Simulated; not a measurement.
# NaBeH3, r2SCAN: a self-consistent calculation at fixed positions

Program: an electronic-structure code (development build), plane waves with its own PAW datasets. The cell is strained, with displaced atoms. It was generated, and needn't be a real material.

## Input

Lengths are in Å, energies in eV and positions fractional. Keys for the starting density, mixing and convergence are left out.

```yaml
crystal:
  lattice:
    - [3.222597, -0.001435, 0.034619]
    - [-0.001435, 3.381593, 0.000402]
    - [0.034619, 0.000402, 3.341036]
  atoms:
    - { symbol: Na, position: [0.478276, 0.507269, 0.512108] }
    - { symbol: Be, position: [0.986106, 0.980464, 0.035213] }
    - { symbol: H, position: [0.993773, 0.048301, 0.48941] }
    - { symbol: H, position: [0.521542, 0.045816, 0.003419] }
    - { symbol: H, position: [0.989995, 0.466709, 0.995249] }
kpoints:
  mp_grid: { grid: [6, 5, 5], shift: [0.5, 0.0, 0.0] }
magnetization:
  spin_polarized: false
scf:
  occupations: { method: methfessel_paxton, width: 0.1074 }
  lower_state_search: "off"
hamiltonian:
  pseudopotentials: { kind: paw }
  xc: r2scan
basis:
  ecutwfc: 500
```

## Result

- Free energy: -1630.1318 eV per cell, -326.0264 eV per atom (its zero depends on the PAW datasets)
- Energy extrapolated to zero smearing: -1630.1318 eV per cell
- Valence electrons: 14
- k-points at the start of the run: 75
- Spin: not polarised

Electrons near each atom are the smooth valence density's integral over a sphere (radii in Å: Na 1.40, Be 1.31, H 0.66). The spheres may overlap, only waves up to 11 Å⁻¹ are summed, and the values aren't ionic charges.

| Atom | Electrons |
|---|---|
| Na 1 | 8.44 |
| Be 2 | 2.14 |
| H 3 | 0.72 |
| H 4 | 0.73 |
| H 5 | 0.71 |

Long-wave Fourier components of the smooth valence density, as its integral over the cell times exp(-iG·r), in electrons:

| h k l | d, Å | Re | Im |
|---|---|---|---|
| 0 1 0 | 3.382 | -5.51 | -0.23 |
| 0 0 1 | 3.341 | -5.46 | 0.29 |
| 1 0 0 | 3.222 | -5.38 | -0.67 |
| 0 1 1 | 2.377 | 5.46 | -0.97 |
| 0 1 -1 | 2.376 | 5.53 | 0.25 |
| 1 0 1 | 2.344 | 5.45 | 0.41 |
| 1 -1 0 | 2.334 | 5.33 | 1.29 |
| 1 1 0 | 2.332 | 5.46 | 0.54 |
| 1 0 -1 | 2.295 | 5.23 | 1.46 |
| 1 -1 1 | 1.927 | -6.54 | -0.73 |
| 1 1 1 | 1.926 | -6.54 | 0.06 |
| 1 -1 -1 | 1.900 | -6.33 | -1.36 |
| 1 1 -1 | 1.898 | -6.38 | -0.58 |
| 0 2 0 | 1.691 | 5.55 | -0.69 |

This state isn't known to be the ground state.
